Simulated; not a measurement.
# Si2Ag2GdMn2Cl4, a composed functional: a self-consistent calculation at fixed positions

Program: an electronic-structure code (development build), plane waves with its own PAW datasets. The cell is a stack of two films. It was generated, and needn't be a real material.

## Input

Lengths are in Å, energies in eV and positions fractional. Keys for the starting density, mixing and convergence are left out.

```yaml
crystal:
  lattice:
    - [3.99314, -0.042609, -0.053953]
    - [1.122448, -6.070087, -0.023584]
    - [-0.135236, 0.01529, 9.845762]
  atoms:
    - { symbol: Si, position: [0.851818, 0.369023, 0.098992] }
    - { symbol: Si, position: [0.045005, 0.947567, 0.199542] }
    - { symbol: Ag, position: [0.236393, 0.602107, 0.051359] }
    - { symbol: Ag, position: [0.658284, 0.728152, 0.24747] }
    - { symbol: Gd, position: [0.389416, 0.305849, 0.356039] }
    - { symbol: Mn, position: [0.42832, 0.89283, 0.479991] }
    - { symbol: Mn, position: [0.922695, 0.70121, 0.776745] }
    - { symbol: Cl, position: [0.427453, 0.546204, 0.625094] }
    - { symbol: Cl, position: [0.931274, 0.358184, 0.934165] }
    - { symbol: Cl, position: [0.942551, 0.037676, 0.621376] }
    - { symbol: Cl, position: [0.447415, 0.857134, 0.924375] }
kpoints:
  mp_grid: { grid: [5, 3, 2], shift: [0.0, 0.0, 0.0] }
magnetization:
  spin_polarized: false
scf:
  occupations: { method: fermi_dirac, width: 0.0387 }
  lower_state_search: "off"
hamiltonian:
  pseudopotentials: { kind: paw }
  xc: { exchange: { slater: 0.12, rpbe: 0.88 }, correlation: pbe }
basis:
  ecutwfc: 420
```

## Result

- Free energy: -37803.4017 eV per cell, -3436.6729 eV per atom (its zero depends on the PAW datasets)
- Energy extrapolated to zero smearing: -37803.3067 eV per cell
- Valence electrons: 122
- k-points at the start of the run: 16
- Spin: not polarised

Electrons near each atom are the smooth valence density's integral over a sphere (radii in Å: Si 1.40, Ag 1.40, Gd 1.40, Mn 1.40, Cl 1.28). The spheres may overlap, only waves up to 11 Å⁻¹ are summed, and the values aren't ionic charges.

| Atom | Electrons |
|---|---|
| Si 1 | 4.69 |
| Si 2 | 3.25 |
| Ag 3 | 18.47 |
| Ag 4 | 18.32 |
| Gd 5 | 15.81 |
| Mn 6 | 14.11 |
| Mn 7 | 14.02 |
| Cl 8 | 6.20 |
| Cl 9 | 6.75 |
| Cl 10 | 6.18 |
| Cl 11 | 6.28 |

Long-wave Fourier components of the smooth valence density, as its integral over the cell times exp(-iG·r), in electrons:

| h k l | d, Å | Re | Im |
|---|---|---|---|
| 0 0 1 | 9.843 | 1.64 | -15.5 |
| 0 1 0 | 6.058 | -13.7 | 33.1 |
| 0 1 -1 | 5.165 | -17.6 | 6.39 |
| 0 1 1 | 5.153 | -24.4 | 14.4 |
| 0 0 2 | 4.921 | -0.69 | 4.73 |
| 1 0 0 | 3.918 | -14.0 | -9.14 |
| 0 1 -2 | 3.825 | -6.26 | -13.9 |
| 0 1 2 | 3.815 | 14.6 | -4.72 |
| 1 0 -1 | 3.673 | 24.0 | -24.7 |
| 1 1 0 | 3.623 | -12.5 | 3.35 |
| 1 0 1 | 3.608 | 15.6 | 22.7 |
| 1 1 -1 | 3.429 | 9.20 | -0.72 |
| 1 1 1 | 3.372 | 1.36 | 13.5 |
| 0 0 3 | 3.281 | 7.56 | -3.33 |

This state isn't known to be the ground state.
